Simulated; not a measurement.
# Bi10B3, a composed functional: a self-consistent calculation at fixed positions

Program: an electronic-structure code (development build), plane waves with its own PAW datasets. The cell is a crystal's, with a point defect. It was generated, and needn't be a real material.

## Input

Lengths are in Å, energies in eV and positions fractional. Keys for the starting density, mixing and convergence are left out.

```yaml
crystal:
  lattice:
    - [-2.128793, 6.94248, 5.484099]
    - [4.658487, 0.04819, 0.11489]
    - [2.268177, 6.923355, -5.398562]
  atoms:
    - { symbol: Bi, position: [0.506873, 0.014382, 0.507519] }
    - { symbol: Bi, position: [0.699987, 0.520155, 0.673603] }
    - { symbol: Bi, position: [0.725983, 0.32039, 0.03329] }
    - { symbol: Bi, position: [0.988049, 0.376423, 0.275955] }
    - { symbol: Bi, position: [0.310933, 0.69856, 0.967732] }
    - { symbol: Bi, position: [0.004319, 0.643955, 0.720805] }
    - { symbol: Bi, position: [0.41996, 0.08161, 0.126546] }
    - { symbol: Bi, position: [0.852731, 0.154505, 0.57128] }
    - { symbol: Bi, position: [0.586083, 0.858146, 0.887004] }
    - { symbol: Bi, position: [0.133268, 0.875835, 0.436842] }
    - { symbol: B, position: [0.029682, 0.037333, 0.020723] }
    - { symbol: B, position: [0.27881, 0.289528, 0.685645] }
    - { symbol: B, position: [0.665215, 0.61503, 0.329607] }
kpoints:
  mp_grid: { grid: [2, 4, 2], shift: [0.5, 0.0, 0.0] }
magnetization:
  spin_polarized: false
scf:
  occupations: { method: fermi_dirac, width: 0.0184 }
  lower_state_search: "off"
hamiltonian:
  pseudopotentials: { kind: paw }
  xc: { exchange: r2scan, correlation: pbe }
basis:
  ecutwfc: 500
```

## Result

- Free energy: -124537.2543 eV per cell, -9579.7888 eV per atom (its zero depends on the PAW datasets)
- Energy extrapolated to zero smearing: -124537.2495 eV per cell
- Valence electrons: 159
- k-points at the start of the run: 8
- Spin: not polarised

Electrons near each atom are the smooth valence density's integral over a sphere (radii in Å: Bi 1.40, B 1.15). The spheres may overlap, only waves up to 11 Å⁻¹ are summed, and the values aren't ionic charges.

| Atom | Electrons |
|---|---|
| Bi 1 | 12.71 |
| Bi 2 | 13.13 |
| Bi 3 | 12.91 |
| Bi 4 | 12.91 |
| Bi 5 | 13.15 |
| Bi 6 | 13.07 |
| Bi 7 | 13.05 |
| Bi 8 | 13.21 |
| Bi 9 | 13.26 |
| Bi 10 | 13.01 |
| B 11 | 1.92 |
| B 12 | 1.94 |
| B 13 | 2.01 |

Long-wave Fourier components of the smooth valence density, as its integral over the cell times exp(-iG·r), in electrons:

| h k l | d, Å | Re | Im |
|---|---|---|---|
| 1 0 0 | 8.659 | -3.27 | 15.4 |
| 0 0 1 | 8.563 | -2.62 | 12.1 |
| 1 0 1 | 6.931 | -42.0 | -9.37 |
| 1 0 -1 | 5.494 | -6.51 | -2.23 |
| 0 1 1 | 4.439 | -29.9 | -5.82 |
| 1 -1 0 | 4.386 | -43.6 | -10.0 |
| 0 1 0 | 4.361 | 7.45 | 2.56 |
| 2 0 0 | 4.330 | 10.9 | -4.42 |
| 0 0 2 | 4.281 | 18.8 | -11.2 |
| 2 0 1 | 4.277 | -5.91 | -1.83 |
| 1 0 2 | 4.242 | -8.37 | -2.84 |
| 1 -1 -1 | 4.213 | -5.01 | 2.23 |
| 1 1 1 | 3.731 | -6.51 | -0.17 |
| 1 -1 1 | 3.653 | -7.52 | 13.9 |

This state isn't known to be the ground state.
